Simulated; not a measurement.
# P4Mn4Na4, r2SCAN: a self-consistent calculation at fixed positions

Program: an electronic-structure code (development build), plane waves with its own PAW datasets. The cell is a slab in vacuum. It was generated, and needn't be a real material.

## Input

Lengths are in Å, energies in eV and positions fractional. Keys for the starting density, mixing and convergence are left out.

```yaml
crystal:
  lattice:
    - [8.249184, 0.0, 0.0]
    - [-2.26693, 5.576008, 0.0]
    - [0.0, 0.0, 21.04944412]
  atoms:
    - { symbol: P, position: [0.195198, 0.615751, 0.40381114] }
    - { symbol: P, position: [0.026389, 0.05148, 0.53449178] }
    - { symbol: P, position: [0.686928, 0.364856, 0.4642232] }
    - { symbol: P, position: [0.512145, 0.792836, 0.59618886] }
    - { symbol: Mn, position: [0.945924, 0.275837, 0.43418256] }
    - { symbol: Mn, position: [0.781027, 0.645007, 0.56613085] }
    - { symbol: Mn, position: [0.917045, 0.736807, 0.42581956] }
    - { symbol: Mn, position: [0.74815, 0.119818, 0.56646764] }
    - { symbol: Na, position: [0.546314, 0.755629, 0.45087648] }
    - { symbol: Na, position: [0.390614, 0.228348, 0.58794414] }
    - { symbol: Na, position: [0.315433, 0.149416, 0.42078973] }
    - { symbol: Na, position: [0.132526, 0.595827, 0.54769549] }
kpoints:
  mp_grid: { grid: [3, 3, 1], shift: [0.5, 0.5, 0.0] }
magnetization:
  spin_polarized: false
scf:
  occupations: { method: fermi_dirac }
  lower_state_search: "off"
hamiltonian:
  pseudopotentials: { kind: paw }
  xc: r2scan
efield:
  axis: 3
  dipole_correction: true
basis:
  ecutwfc: 500
```

## Result

- Free energy: -24596.5238 eV per cell, -2049.7103 eV per atom (its zero depends on the PAW datasets)
- Energy extrapolated to zero smearing: -24596.1848 eV per cell
- Valence electrons: 116
- k-points at the start of the run: 5
- Spin: not polarised

Electrons near each atom are the smooth valence density's integral over a sphere (radii in Å: P 1.39, Mn 1.40, Na 1.40). The spheres may overlap, only waves up to 11 Å⁻¹ are summed, and the values aren't ionic charges.

| Atom | Electrons |
|---|---|
| P 1 | 4.28 |
| P 2 | 4.27 |
| P 3 | 4.38 |
| P 4 | 4.31 |
| Mn 5 | 14.14 |
| Mn 6 | 13.97 |
| Mn 7 | 13.98 |
| Mn 8 | 14.16 |
| Na 9 | 8.24 |
| Na 10 | 8.18 |
| Na 11 | 8.18 |
| Na 12 | 8.23 |

Long-wave Fourier components of the smooth valence density, as the integral over the cell of the density times exp(-iG·r), in electrons:

| h k l | d, Å | Re | Im |
|---|---|---|---|
| 0 0 1 | 21.049 | -104 | -0.32 |
| 0 0 2 | 10.525 | 72.4 | 0.56 |
| 1 0 0 | 7.642 | 15.6 | 22.3 |
| 1 0 1 | 7.183 | -20.8 | -30.5 |
| 1 0 -1 | 7.183 | -8.63 | -11.5 |
| 0 0 3 | 7.016 | -30.4 | -0.65 |
| 1 0 2 | 6.184 | 22.3 | 32.4 |
| 1 0 -2 | 6.184 | 2.04 | 2.05 |
| 1 -1 0 | 5.625 | -0.96 | -1.97 |
| 0 1 0 | 5.576 | -2.97 | 1.95 |
| 1 -1 1 | 5.434 | 0.59 | 1.15 |
| 1 -1 -1 | 5.434 | 1.52 | 1.40 |
| 0 1 1 | 5.390 | 4.17 | 0.01 |
| 0 1 -1 | 5.390 | 1.68 | -3.70 |

This state isn't known to be the ground state. Spin polarisation was switched off, and a magnetic state may lie much lower.
